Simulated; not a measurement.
# Sc2Nb6, PBEsol: a self-consistent calculation at fixed positions

Program: an electronic-structure code (development build), plane waves with its own PAW datasets. The cell is a known structure type with other elements put in, at an estimated volume. It was generated, and needn't be a real material.

## Input

Lengths are in Å, energies in eV and positions fractional. Keys for the starting density, mixing and convergence are left out.

```yaml
crystal:
  lattice:
    - [5.216089, 0.0, 0.0]
    - [0.0, 5.216089, 0.0]
    - [0.0, 0.0, 5.216089]
  atoms:
    - { symbol: Sc, position: [0.0, 0.0, 0.0] }
    - { symbol: Sc, position: [0.5, 0.5, 0.5] }
    - { symbol: Nb, position: [0.25, 0.0, 0.5] }
    - { symbol: Nb, position: [0.5, 0.75, 0.0] }
    - { symbol: Nb, position: [0.75, 0.0, 0.5] }
    - { symbol: Nb, position: [0.5, 0.25, 0.0] }
    - { symbol: Nb, position: [0.0, 0.5, 0.75] }
    - { symbol: Nb, position: [0.0, 0.5, 0.25] }
kpoints:
  mp_grid: { grid: [4, 4, 4], shift: [0.5, 0.5, 0.5] }
magnetization:
  spin_polarized: false
scf:
  occupations: { method: fermi_dirac }
  lower_state_search: "off"
hamiltonian:
  pseudopotentials: { kind: paw }
  xc: pbesol
basis:
  ecutwfc: 420
```

## Result

- Free energy: -31194.0233 eV per cell, -3899.2529 eV per atom (its zero depends on the PAW datasets)
- Energy extrapolated to zero smearing: -31193.8733 eV per cell
- Valence electrons: 100
- k-points at the start of the run: 4
- Spin: not polarised

Electrons near each atom are the smooth valence density's integral over a sphere (radii in Å: Sc 1.40, Nb 1.40). The spheres may overlap, only waves up to 11 Å⁻¹ are summed, and the values aren't ionic charges.

| Atom | Electrons |
|---|---|
| Sc 1 | 10.01 |
| Sc 2 | 10.01 |
| Nb 3 | 11.56 |
| Nb 4 | 11.56 |
| Nb 5 | 11.56 |
| Nb 6 | 11.56 |
| Nb 7 | 11.56 |
| Nb 8 | 11.56 |

Long-wave Fourier components of the smooth valence density, as its integral over the cell times exp(-iG·r), in electrons:

| h k l | d, Å | Re | Im |
|---|---|---|---|
| 0 1 1 | 3.688 | -1.74 | 0.00 |
| 0 1 -1 | 3.688 | -1.74 | 0.00 |
| 1 0 1 | 3.688 | -1.74 | 0.00 |
| 1 0 -1 | 3.688 | -1.74 | 0.00 |
| 1 1 0 | 3.688 | -1.74 | 0.00 |
| 1 -1 0 | 3.688 | -1.74 | 0.00 |
| 0 0 2 | 2.608 | 22.6 | 0.00 |
| 0 2 0 | 2.608 | 22.6 | 0.00 |
| 2 0 0 | 2.608 | 22.6 | 0.00 |
| 0 1 2 | 2.333 | 19.3 | 0.00 |
| 0 1 -2 | 2.333 | 19.3 | 0.00 |
| 0 2 1 | 2.333 | -19.3 | 0.00 |
| 0 2 -1 | 2.333 | -19.3 | 0.00 |
| 1 0 2 | 2.333 | -19.3 | 0.00 |

This state isn't known to be the ground state.
